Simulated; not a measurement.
# O6Si2Cs2Na4, a composed functional: a self-consistent calculation at fixed positions

Program: an electronic-structure code (development build), plane waves with its own PAW datasets. The cell is a known structure type with other elements put in, then strained and with its atoms displaced. It was generated, and needn't be a real material.

## Input

Lengths are in Å, energies in eV and positions fractional. Keys for the starting density, mixing and convergence are left out.

```yaml
crystal:
  lattice:
    - [6.516503, -0.13777, 0.090771]
    - [-0.127507, 5.939933, -0.039825]
    - [0.081171, -0.03848, 5.721158]
  atoms:
    - { symbol: O, position: [0.256279, 0.953782, 0.641459] }
    - { symbol: O, position: [0.2539, 0.566416, 0.64707] }
    - { symbol: O, position: [0.737467, 0.044091, 0.353376] }
    - { symbol: O, position: [0.750329, 0.459903, 0.352189] }
    - { symbol: Si, position: [0.250208, 0.76144, 0.775072] }
    - { symbol: Si, position: [0.744208, 0.260065, 0.218781] }
    - { symbol: O, position: [0.250464, 0.749117, 0.028131] }
    - { symbol: O, position: [0.737165, 0.245308, 0.973237] }
    - { symbol: Cs, position: [0.74641, 0.749053, 0.873297] }
    - { symbol: Cs, position: [0.256424, 0.243459, 0.133991] }
    - { symbol: Na, position: [0.474406, 0.749156, 0.359124] }
    - { symbol: Na, position: [0.014055, 0.749766, 0.353661] }
    - { symbol: Na, position: [0.986241, 0.24618, 0.635345] }
    - { symbol: Na, position: [0.522743, 0.256317, 0.641357] }
kpoints:
  mp_grid: { grid: [3, 3, 3], shift: [0.5, 0.5, 0.0] }
magnetization:
  spin_polarized: false
scf:
  occupations: { method: fermi_dirac, width: 0.0436 }
  lower_state_search: "off"
hamiltonian:
  pseudopotentials: { kind: paw }
  xc: { exchange: r2scan, correlation: pbe }
basis:
  ecutwfc: 500
```

## Result

- Free energy: -22018.5299 eV per cell, -1572.7521 eV per atom (its zero depends on the PAW datasets)
- Energy extrapolated to zero smearing: -22018.5187 eV per cell
- Valence electrons: 98
- k-points at the start of the run: 14
- Spin: not polarised

Electrons near each atom are the smooth valence density's integral over a sphere (radii in Å: O 0.95, Si 1.40, Cs 1.40, Na 1.40). The spheres may overlap, only waves up to 11 Å⁻¹ are summed, and the values aren't ionic charges.

| Atom | Electrons |
|---|---|
| O 1 | 6.05 |
| O 2 | 6.07 |
| O 3 | 5.92 |
| O 4 | 6.02 |
| Si 5 | 10.13 |
| Si 6 | 9.39 |
| O 7 | 5.98 |
| O 8 | 6.02 |
| Cs 9 | 6.75 |
| Cs 10 | 6.75 |
| Na 11 | 8.38 |
| Na 12 | 8.34 |
| Na 13 | 8.29 |
| Na 14 | 8.35 |

Long-wave Fourier components of the smooth valence density, as its integral over the cell times exp(-iG·r), in electrons:

| h k l | d, Å | Re | Im |
|---|---|---|---|
| 1 0 0 | 6.510 | -1.70 | -0.19 |
| 0 1 0 | 5.936 | 0.44 | 1.00 |
| 0 0 1 | 5.719 | -13.2 | -0.72 |
| 1 -1 0 | 4.482 | -14.9 | -1.22 |
| 1 0 1 | 4.357 | 8.80 | 0.24 |
| 1 1 0 | 4.297 | 14.8 | 0.01 |
| 1 0 -1 | 4.239 | -9.30 | 0.69 |
| 0 1 -1 | 4.144 | -8.76 | -0.31 |
| 0 1 1 | 4.093 | 8.93 | 0.03 |
| 1 -1 1 | 3.578 | 0.38 | -0.58 |
| 1 -1 -1 | 3.480 | 1.16 | -0.49 |
| 1 1 1 | 3.450 | -0.44 | 2.26 |
| 1 1 -1 | 3.420 | -0.96 | -0.09 |
| 2 0 0 | 3.255 | -11.5 | -0.63 |

This state isn't known to be the ground state.
